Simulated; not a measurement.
# Ir2O4YbIn5Co, PBE: a self-consistent calculation at fixed positions

Program: an electronic-structure code (development build), plane waves with its own PAW datasets. The cell is a stack of two films. It was generated, and needn't be a real material.

## Input

Lengths are in Å, energies in eV and positions fractional. Keys for the starting density, mixing and convergence are left out.

```yaml
crystal:
  lattice:
    - [4.51271, 0.052932, 0.005247]
    - [-0.052932, -4.466802, -0.005729]
    - [0.013267, 0.014486, 11.241995]
  atoms:
    - { symbol: Ir, position: [0.42587, 0.507311, 0.220643] }
    - { symbol: Ir, position: [0.894784, 0.014146, 0.044282] }
    - { symbol: O, position: [0.681079, 0.79537, 0.209538] }
    - { symbol: O, position: [0.198735, 0.687242, 0.059752] }
    - { symbol: O, position: [0.109007, 0.199383, 0.185891] }
    - { symbol: O, position: [0.642503, 0.264733, 0.046462] }
    - { symbol: Yb, position: [0.338604, 0.846449, 0.843849] }
    - { symbol: In, position: [0.782519, 0.394087, 0.86339] }
    - { symbol: In, position: [0.229016, 0.296982, 0.412816] }
    - { symbol: In, position: [0.734796, 0.900971, 0.411063] }
    - { symbol: In, position: [0.29881, 0.394406, 0.655367] }
    - { symbol: In, position: [0.75595, 0.819646, 0.661359] }
    - { symbol: Co, position: [0.238967, 0.803975, 0.554891] }
kpoints:
  mp_grid: { grid: [4, 4, 2], shift: [0.5, 0.0, 0.0] }
magnetization:
  spin_polarized: false
scf:
  occupations: { method: fermi_dirac }
  lower_state_search: "off"
hamiltonian:
  pseudopotentials: { kind: paw }
  xc: pbe
basis:
  ecutwfc: 420
```

## Result

- Free energy: -73039.0051 eV per cell, -5618.3850 eV per atom (its zero depends on the PAW datasets)
- Energy extrapolated to zero smearing: -73038.8164 eV per cell
- Valence electrons: 164
- k-points at the start of the run: 16
- Spin: not polarised

Electrons near each atom are the smooth valence density's integral over a sphere (radii in Å: Ir 1.40, O 0.95, Yb 1.40, In 1.40, Co 1.39). The spheres may overlap, only waves up to 11 Å⁻¹ are summed, and the values aren't ionic charges.

| Atom | Electrons |
|---|---|
| Ir 1 | 16.48 |
| Ir 2 | 16.88 |
| O 3 | 5.77 |
| O 4 | 5.54 |
| O 5 | 5.59 |
| O 6 | 5.93 |
| Yb 7 | 22.15 |
| In 8 | 11.59 |
| In 9 | 11.65 |
| In 10 | 11.46 |
| In 11 | 11.85 |
| In 12 | 11.74 |
| Co 13 | 17.01 |

Long-wave Fourier components of the smooth valence density, as its integral over the cell times exp(-iG·r), in electrons:

| h k l | d, Å | Re | Im |
|---|---|---|---|
| 0 0 1 | 11.242 | 4.31 | 6.58 |
| 0 0 2 | 5.621 | 1.95 | -6.32 |
| 1 0 0 | 4.512 | -10.8 | -18.9 |
| 0 1 0 | 4.466 | 10.4 | 22.4 |
| 1 0 1 | 4.191 | 11.1 | 14.4 |
| 1 0 -1 | 4.184 | -5.47 | 18.1 |
| 0 1 -1 | 4.154 | 19.8 | -14.8 |
| 0 1 1 | 4.147 | -13.9 | -1.62 |
| 0 0 3 | 3.747 | -14.5 | 3.87 |
| 1 0 2 | 3.522 | 17.6 | -5.58 |
| 1 0 -2 | 3.515 | 22.2 | 9.23 |
| 0 1 -2 | 3.501 | 15.6 | -5.59 |
| 0 1 2 | 3.492 | 23.1 | 3.98 |
| 1 -1 0 | 3.212 | 6.33 | 21.6 |

This state isn't known to be the ground state.
